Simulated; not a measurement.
# CoI2C2H6, PBE: a self-consistent calculation at fixed positions

Program: an electronic-structure code (development build), plane waves with its own PAW datasets. The system is an isolated atom, molecule or cluster in a periodic box.

## Input

Lengths are in Å, energies in eV and positions fractional. Keys for the starting density, mixing and convergence are left out.

```yaml
crystal:
  lattice:
    - [16.416093, 0.0, 0.0]
    - [0.0, 15.799061, 0.0]
    - [0.0, 0.0, 15.637628]
  atoms:
    - { symbol: Co, position: [0.505956504, 0.501781353, 0.52610499], spin: 3 }
    - { symbol: I, position: [0.496132096, 0.46148843, 0.369565568] }
    - { symbol: I, position: [0.505541123, 0.365789379, 0.621810363] }
    - { symbol: C, position: [0.406343536, 0.574598944, 0.563023556] }
    - { symbol: H, position: [0.40583883, 0.634210621, 0.519969826] }
    - { symbol: H, position: [0.352040436, 0.542906096, 0.547153485] }
    - { symbol: H, position: [0.410901599, 0.598779808, 0.630434432] }
    - { symbol: C, position: [0.613705025, 0.573996356, 0.555398922] }
    - { symbol: H, position: [0.647959564, 0.577807514, 0.496473658] }
    - { symbol: H, position: [0.594967217, 0.629912288, 0.575455007] }
    - { symbol: H, position: [0.647954035, 0.534049978, 0.604643877] }
kpoints:
  mp_grid: { grid: [1, 1, 1], shift: [0.0, 0.0, 0.0] }
magnetization:
  spin_polarized: true
scf:
  occupations: { method: gaussian, width: 0.1928 }
hamiltonian:
  pseudopotentials: { kind: paw }
  xc: pbe
total_charge: -1
basis:
  ecutwfc: 420
```

## Result

- Free energy: -20751.5688 eV per cell, -1886.5063 eV per atom (its zero depends on the PAW datasets)
- Energy extrapolated to zero smearing: -20751.5638 eV per cell
- Valence electrons: 66
- k-points at the start of the run: 1
- Spin: collinear
- Total spin moment of the cell: about 2.0 μB

Electrons near each atom are the smooth valence density's integral over a sphere (radii in Å: Co 1.39, I 1.40, C 1.06, H 0.66). The spheres may overlap, only waves up to 11 Å⁻¹ are summed, and the values aren't ionic charges. The spin moments are the program's own, from other spheres that don't overlap.

| Atom | Electrons | Spin moment, μB |
|---|---|---|
| Co 1 | 16.40 | 1.67 |
| I 2 | 15.12 | 0.06 |
| I 3 | 15.10 | 0.07 |
| C 4 | 4.27 | -0.01 |
| H 5 | 0.80 | 0.00 |
| H 6 | 0.92 | 0.00 |
| H 7 | 0.83 | 0.00 |
| C 8 | 4.39 | -0.01 |
| H 9 | 0.88 | 0.00 |
| H 10 | 1.01 | 0.00 |
| H 11 | 0.80 | 0.00 |

Long-wave Fourier components of the smooth valence density, as its integral over the cell times exp(-iG·r), in electrons:

| h k l | d, Å | Re | Im |
|---|---|---|---|
| 1 0 0 | 16.416 | -61.4 | 1.48 |
| 0 1 0 | 15.799 | -56.5 | -10.0 |
| 0 0 1 | 15.638 | -53.0 | 7.17 |
| 1 1 0 | 11.383 | 52.8 | 9.94 |
| 1 -1 0 | 11.383 | 52.5 | -12.5 |
| 1 0 1 | 11.323 | 48.1 | -7.32 |
| 1 0 -1 | 11.323 | 49.9 | 4.51 |
| 0 1 1 | 11.114 | 49.3 | 2.66 |
| 0 1 -1 | 11.114 | 42.6 | 8.47 |
| 1 1 1 | 9.203 | -45.6 | -3.19 |
| 1 1 -1 | 9.203 | -39.5 | -7.77 |
| 1 -1 1 | 9.203 | -38.0 | 9.43 |
| 1 -1 -1 | 9.203 | -47.0 | 6.44 |
| 2 0 0 | 8.208 | 50.2 | -1.84 |

This state isn't known to be the ground state.
